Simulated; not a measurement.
# Pt2Cs6, LDA with spin-orbit coupling: a self-consistent calculation at fixed positions

Program: an electronic-structure code (development build), plane waves with its own PAW datasets. The cell is a known structure type with other elements put in, at an estimated volume. It was generated, and needn't be a real material.

## Input

Lengths are in Å, energies in eV and positions fractional. Keys for the starting density, mixing and convergence are left out.

```yaml
crystal:
  lattice:
    - [-4.189702, 4.189702, 4.635726]
    - [4.189702, -4.189702, 4.635726]
    - [4.189702, 4.189702, -4.635726]
  atoms:
    - { symbol: Pt, position: [0.75, 0.25, 0.5] }
    - { symbol: Pt, position: [0.25, 0.75, 0.5] }
    - { symbol: Cs, position: [0.7511, 0.7511, 0.0] }
    - { symbol: Cs, position: [0.2489, 0.2489, 0.0] }
    - { symbol: Cs, position: [0.7507, 0.7507, 0.5014] }
    - { symbol: Cs, position: [0.7507, 0.2493, 0.0] }
    - { symbol: Cs, position: [0.2493, 0.2493, 0.4986] }
    - { symbol: Cs, position: [0.2493, 0.7507, 0.0] }
kpoints:
  mp_grid: { grid: [3, 3, 3], shift: [0.5, 0.5, 0.5] }
magnetization:
  noncollinear: true
  spin_orbit: true
scf:
  occupations: { method: fermi_dirac }
hamiltonian:
  pseudopotentials: { kind: paw_fr }
  xc: lda
basis:
  ecutwfc: 420
```

## Result

- Free energy: -57608.1664 eV per cell, -7201.0208 eV per atom (its zero depends on the PAW datasets)
- Energy extrapolated to zero smearing: -57608.0876 eV per cell
- Valence electrons: 90
- k-points at the start of the run: 6
- Spin: spinor wavefunctions, with every site's spin moment under 0.01 μB

Electrons near each atom are the smooth valence density's integral over a sphere (radii in Å: Pt 1.40, Cs 1.40). The spheres may overlap, only waves up to 11 Å⁻¹ are summed, and the values aren't ionic charges.

| Atom | Electrons |
|---|---|
| Pt 1 | 16.75 |
| Pt 2 | 16.75 |
| Cs 3 | 6.69 |
| Cs 4 | 6.69 |
| Cs 5 | 6.68 |
| Cs 6 | 6.68 |
| Cs 7 | 6.68 |
| Cs 8 | 6.68 |

Long-wave Fourier components of the smooth valence density, as its integral over the cell times exp(-iG·r), in electrons:

| h k l | d, Å | Re | Im |
|---|---|---|---|
| 0 1 0 | 6.217 | 0.21 | 0.00 |
| 0 1 -1 | 6.217 | 0.21 | 0.00 |
| 1 0 0 | 6.217 | 0.21 | 0.00 |
| 1 0 -1 | 6.217 | 0.21 | 0.00 |
| 0 0 1 | 5.925 | -19.1 | 0.00 |
| 1 -1 0 | 5.925 | -19.1 | 0.00 |
| 1 1 -1 | 4.636 | -18.3 | 0.00 |
| 1 -1 1 | 4.190 | 18.2 | 0.00 |
| 1 -1 -1 | 4.190 | 18.2 | 0.00 |
| 0 2 -1 | 3.651 | 17.4 | 0.00 |
| 1 1 0 | 3.651 | 17.4 | 0.00 |
| 1 1 -2 | 3.651 | 17.4 | 0.00 |
| 2 0 -1 | 3.651 | 17.4 | 0.00 |
| 0 2 0 | 3.108 | -41.4 | 0.00 |

This state isn't known to be the ground state.
